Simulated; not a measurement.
# PbAg3, PBEsol: a self-consistent calculation at fixed positions

Program: an electronic-structure code (development build), plane waves with its own PAW datasets. The cell is a known structure type with other elements put in, at an estimated volume. It was generated, and needn't be a real material.

## Input

Lengths are in Å, energies in eV and positions fractional. Keys for the starting density, mixing and convergence are left out.

```yaml
crystal:
  lattice:
    - [4.440217, 0.0, 0.0]
    - [0.0, 4.440217, 0.0]
    - [0.0, 0.0, 4.440217]
  atoms:
    - { symbol: Pb, position: [0.0, 0.0, 0.0] }
    - { symbol: Ag, position: [0.0, 0.5, 0.5] }
    - { symbol: Ag, position: [0.5, 0.0, 0.5] }
    - { symbol: Ag, position: [0.5, 0.5, 0.0] }
kpoints:
  mp_grid: { grid: [4, 4, 4], shift: [0.0, 0.0, 0.0] }
magnetization:
  spin_polarized: false
scf:
  occupations: { method: gaussian, width: 0.0727 }
  lower_state_search: "off"
hamiltonian:
  pseudopotentials: { kind: paw }
  xc: pbesol
basis:
  ecutwfc: 420
```

## Result

- Free energy: -34321.0774 eV per cell, -8580.2693 eV per atom (its zero depends on the PAW datasets)
- Energy extrapolated to zero smearing: -34321.0747 eV per cell
- Valence electrons: 71
- k-points at the start of the run: 10
- Spin: not polarised

Electrons near each atom are the smooth valence density's integral over a sphere (radii in Å: Pb 1.40, Ag 1.40). The spheres may overlap, only waves up to 11 Å⁻¹ are summed, and the values aren't ionic charges.

| Atom | Electrons |
|---|---|
| Pb 1 | 12.00 |
| Ag 2 | 17.93 |
| Ag 3 | 17.93 |
| Ag 4 | 17.93 |

Long-wave Fourier components of the smooth valence density, as its integral over the cell times exp(-iG·r), in electrons:

| h k l | d, Å | Re | Im |
|---|---|---|---|
| 0 0 1 | 4.440 | -5.37 | 0.00 |
| 0 1 0 | 4.440 | -5.37 | 0.00 |
| 1 0 0 | 4.440 | -5.37 | 0.00 |
| 0 1 1 | 3.140 | -5.21 | 0.00 |
| 0 1 -1 | 3.140 | -5.21 | 0.00 |
| 1 0 1 | 3.140 | -5.21 | 0.00 |
| 1 0 -1 | 3.140 | -5.21 | 0.00 |
| 1 1 0 | 3.140 | -5.21 | 0.00 |
| 1 -1 0 | 3.140 | -5.21 | 0.00 |
| 1 1 1 | 2.564 | 39.4 | 0.00 |
| 1 1 -1 | 2.564 | 39.4 | 0.00 |
| 1 -1 1 | 2.564 | 39.4 | 0.00 |
| 1 -1 -1 | 2.564 | 39.4 | 0.00 |
| 0 0 2 | 2.220 | 33.7 | 0.00 |

This state isn't known to be the ground state.
